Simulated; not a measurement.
# Ru2Al2, PBE +U with spin-orbit coupling: a self-consistent calculation at fixed positions

Program: an electronic-structure code (development build), plane waves with its own PAW datasets. The cell is strained, with displaced atoms. It was generated, and needn't be a real material.

## Input

Lengths are in Å, energies in eV and positions fractional. Keys for the starting density, mixing and convergence are left out.

```yaml
crystal:
  lattice:
    - [5.878541, 0.000332, -0.106009]
    - [0.000166, 2.985348, 0.038845]
    - [-0.053005, 0.038845, 2.933957]
  atoms:
    - { symbol: Ru, position: [0.269899, 0.472721, 0.493421], spin: 2, spin_axis: [-0.01806, 0.01324, 0.99975] }
    - { symbol: Ru, position: [0.751916, 0.464036, 0.49355], spin: 2, spin_axis: [-0.01806, 0.01324, 0.99975] }
    - { symbol: Al, position: [0.010781, 0.984106, 0.023347] }
    - { symbol: Al, position: [0.507898, 0.94959, 0.014981] }
kpoints:
  mp_grid: { grid: [3, 6, 6], shift: [0.0, 0.5, 0.0] }
magnetization:
  noncollinear: true
  spin_orbit: true
scf:
  occupations: { method: fermi_dirac }
hamiltonian:
  pseudopotentials: { kind: paw_fr }
  xc: pbe
  hubbard:
    projectors: all-electron-ortho-atomic
    sites: [{ species: Ru, l: d, u_eff: 2.47 }]
basis:
  ecutwfc: 420
```

## Result

- Free energy: -12833.5343 eV per cell, -3208.3836 eV per atom (its zero depends on the PAW datasets)
- Energy extrapolated to zero smearing: -12833.4805 eV per cell
- Valence electrons: 38
- k-points at the start of the run: 108
- Spin: spinor wavefunctions, with every site's spin moment under 0.01 μB

Electrons near each atom are the smooth valence density's integral over a sphere (radii in Å: Ru 1.40, Al 1.40). The spheres may overlap, only waves up to 11 Å⁻¹ are summed, and the values aren't ionic charges.

| Atom | Electrons |
|---|---|
| Ru 1 | 15.58 |
| Ru 2 | 15.55 |
| Al 3 | 2.67 |
| Al 4 | 2.90 |

Eigenvalues of the Hubbard occupation matrices (spin and orbital together):

- Ru 1 4d: 0.67 0.67 0.71 0.71 0.81 0.81 0.84 0.84 0.85 0.85
- Ru 2 4d: 0.67 0.67 0.71 0.71 0.80 0.80 0.84 0.84 0.84 0.84

Long-wave Fourier components of the smooth valence density, as its integral over the cell times exp(-iG·r), in electrons:

| h k l | d, Å | Re | Im |
|---|---|---|---|
| 1 0 0 | 5.876 | -1.58 | 0.07 |
| 0 1 0 | 2.985 | -18.0 | -3.61 |
| 2 0 0 | 2.938 | -17.8 | 2.48 |
| 0 0 1 | 2.932 | -18.1 | -0.94 |
| 1 0 -1 | 2.662 | 0.96 | -0.10 |
| 1 1 0 | 2.662 | 1.45 | 0.10 |
| 1 -1 0 | 2.660 | 0.49 | -0.06 |
| 1 0 1 | 2.586 | 0.92 | -0.04 |
| 0 1 1 | 2.119 | 12.2 | 2.99 |
| 2 0 -1 | 2.114 | 12.2 | -2.21 |
| 2 1 0 | 2.095 | 12.1 | 0.75 |
| 2 -1 0 | 2.093 | 11.5 | -4.02 |
| 0 1 -1 | 2.065 | 11.8 | 1.85 |
| 2 0 1 | 2.039 | 11.5 | -1.08 |

This state isn't known to be the ground state.
